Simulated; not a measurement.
# Ag4FeGe2S7, a composed functional +U: a self-consistent calculation at fixed positions

Program: an electronic-structure code (development build), plane waves with its own PAW datasets. The cell is a known structure type with other elements put in, at an estimated volume. It was generated, and needn't be a real material.

## Input

Lengths are in Å, energies in eV and positions fractional. Keys for the starting density, mixing and convergence are left out.

```yaml
crystal:
  lattice:
    - [0.0, 5.580696, 0.0]
    - [6.11321, -2.790348, 0.0]
    - [1.308192, 0.0, -8.588194]
  atoms:
    - { symbol: Ag, position: [0.84838, 0.28596, 0.06516] }
    - { symbol: Ag, position: [0.56242, 0.71404, 0.93484] }
    - { symbol: Ag, position: [0.42127, 0.42294, 0.35771] }
    - { symbol: Ag, position: [0.99833, 0.57706, 0.64229] }
    - { symbol: Fe, position: [0.72, 0.0, 0.5] }
    - { symbol: Ge, position: [0.15374, 0.85048, 0.21629] }
    - { symbol: Ge, position: [0.30326, 0.14952, 0.78371] }
    - { symbol: S, position: [0.9789, 0.0, 0.0] }
    - { symbol: S, position: [0.52764, 0.13668, 0.28209] }
    - { symbol: S, position: [0.39096, 0.86332, 0.71791] }
    - { symbol: S, position: [0.2366, 0.5678, 0.1469] }
    - { symbol: S, position: [0.6688, 0.4322, 0.8531] }
    - { symbol: S, position: [0.82728, 0.71376, 0.4182] }
    - { symbol: S, position: [0.11352, 0.28624, 0.5818] }
kpoints:
  mp_grid: { grid: [4, 3, 2], shift: [0.0, 0.5, 0.0] }
magnetization:
  spin_polarized: false
scf:
  occupations: { method: fermi_dirac }
  lower_state_search: "off"
hamiltonian:
  pseudopotentials: { kind: paw }
  xc: { exchange: rpbe, correlation: lda }
  hubbard:
    projectors: all-electron-ortho-atomic
    sites: [{ species: Fe, l: d, u_eff: 4.56 }]
basis:
  ecutwfc: 420
```

## Result

- Free energy: -50247.5553 eV per cell, -3589.1111 eV per atom (its zero depends on the PAW datasets)
- Energy extrapolated to zero smearing: -50247.5476 eV per cell
- Valence electrons: 162
- k-points at the start of the run: 14
- Spin: not polarised

Electrons near each atom are the smooth valence density's integral over a sphere (radii in Å: Ag 1.40, Fe 1.40, Ge 1.40, S 1.32). The spheres may overlap, only waves up to 11 Å⁻¹ are summed, and the values aren't ionic charges.

| Atom | Electrons |
|---|---|
| Ag 1 | 18.31 |
| Ag 2 | 18.31 |
| Ag 3 | 18.31 |
| Ag 4 | 18.31 |
| Fe 5 | 15.24 |
| Ge 6 | 13.02 |
| Ge 7 | 13.02 |
| S 8 | 5.45 |
| S 9 | 5.51 |
| S 10 | 5.52 |
| S 11 | 5.58 |
| S 12 | 5.57 |
| S 13 | 5.52 |
| S 14 | 5.51 |

Eigenvalues of the Hubbard occupation matrices (for one spin):

- Fe 5 3d: 0.15 0.18 0.98 0.98 0.99

Long-wave Fourier components of the smooth valence density, as its integral over the cell times exp(-iG·r), in electrons:

| h k l | d, Å | Re | Im |
|---|---|---|---|
| 0 0 1 | 8.588 | 1.13 | -0.01 |
| 0 1 0 | 6.043 | -8.48 | -0.04 |
| 0 1 1 | 5.335 | -4.65 | 0.05 |
| 1 0 0 | 5.067 | -3.22 | 3.61 |
| 1 -1 0 | 5.067 | -3.28 | 3.58 |
| 0 1 -1 | 4.625 | 5.21 | 0.06 |
| 1 0 1 | 4.490 | -4.57 | 7.12 |
| 1 -1 -1 | 4.490 | -4.56 | 7.21 |
| 0 0 2 | 4.294 | 5.67 | 0.02 |
| 1 0 -1 | 4.248 | -1.28 | 0.91 |
| 1 -1 1 | 4.248 | -1.21 | 0.90 |
| 0 1 2 | 3.780 | 1.08 | -0.03 |
| 1 0 2 | 3.383 | 3.02 | -3.74 |
| 1 -1 -2 | 3.383 | 3.02 | -3.88 |

This state isn't known to be the ground state.
